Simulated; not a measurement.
# CoAg2S4Sb, r2SCAN: a self-consistent calculation at fixed positions

Program: an electronic-structure code (development build), plane waves with its own PAW datasets. The cell is a known structure type with other elements put in, at an estimated volume. It was generated, and needn't be a real material.

## Input

Lengths are in Å, energies in eV and positions fractional. Keys for the starting density, mixing and convergence are left out.

```yaml
crystal:
  lattice:
    - [-3.26932, 3.26932, 4.006175]
    - [3.26932, -3.26932, 4.006175]
    - [3.26932, 3.26932, -4.006175]
  atoms:
    - { symbol: Co, position: [0.0, 0.0, 0.0] }
    - { symbol: Ag, position: [0.75, 0.25, 0.5] }
    - { symbol: Ag, position: [0.25, 0.75, 0.5] }
    - { symbol: S, position: [0.857, 0.459, 0.0] }
    - { symbol: S, position: [0.541, 0.541, 0.398] }
    - { symbol: S, position: [0.459, 0.857, 0.0] }
    - { symbol: S, position: [0.143, 0.143, 0.602] }
    - { symbol: Sb, position: [0.5, 0.5, 0.0] }
kpoints:
  mp_grid: { grid: [4, 4, 4], shift: [0.5, 0.5, 0.5] }
magnetization:
  spin_polarized: false
scf:
  occupations: { method: fermi_dirac }
  lower_state_search: "off"
hamiltonian:
  pseudopotentials: { kind: paw }
  xc: r2scan
basis:
  ecutwfc: 500
```

## Result

- Free energy: -30457.7225 eV per cell, -3807.2153 eV per atom (its zero depends on the PAW datasets)
- Energy extrapolated to zero smearing: -30457.5899 eV per cell
- Valence electrons: 94
- k-points at the start of the run: 11
- Spin: not polarised

Electrons near each atom are the smooth valence density's integral over a sphere (radii in Å: Co 1.39, Ag 1.40, S 1.32, Sb 1.40). The spheres may overlap, only waves up to 11 Å⁻¹ are summed, and the values aren't ionic charges.

| Atom | Electrons |
|---|---|
| Co 1 | 15.73 |
| Ag 2 | 18.17 |
| Ag 3 | 18.17 |
| S 4 | 5.52 |
| S 5 | 5.52 |
| S 6 | 5.52 |
| S 7 | 5.52 |
| Sb 8 | 13.66 |

Long-wave Fourier components of the smooth valence density, as its integral over the cell times exp(-iG·r), in electrons:

| h k l | d, Å | Re | Im |
|---|---|---|---|
| 0 0 1 | 4.623 | -3.75 | 0.00 |
| 1 -1 0 | 4.623 | -3.75 | 0.00 |
| 1 1 -1 | 4.006 | -11.1 | 0.00 |
| 1 -1 1 | 3.269 | 39.6 | 0.00 |
| 1 -1 -1 | 3.269 | 39.6 | 0.00 |
| 0 2 -1 | 3.028 | 46.5 | 8.86 |
| 1 1 0 | 3.028 | 46.5 | -8.86 |
| 1 1 -2 | 3.028 | 46.5 | -8.86 |
| 2 0 -1 | 3.028 | 46.5 | 8.86 |
| 0 1 1 | 2.747 | 5.10 | 4.42 |
| 0 1 -2 | 2.747 | 5.10 | 4.42 |
| 1 0 1 | 2.747 | 5.10 | 4.42 |
| 1 0 -2 | 2.747 | 5.10 | 4.42 |
| 1 -2 0 | 2.747 | 5.10 | 4.42 |

This state isn't known to be the ground state.
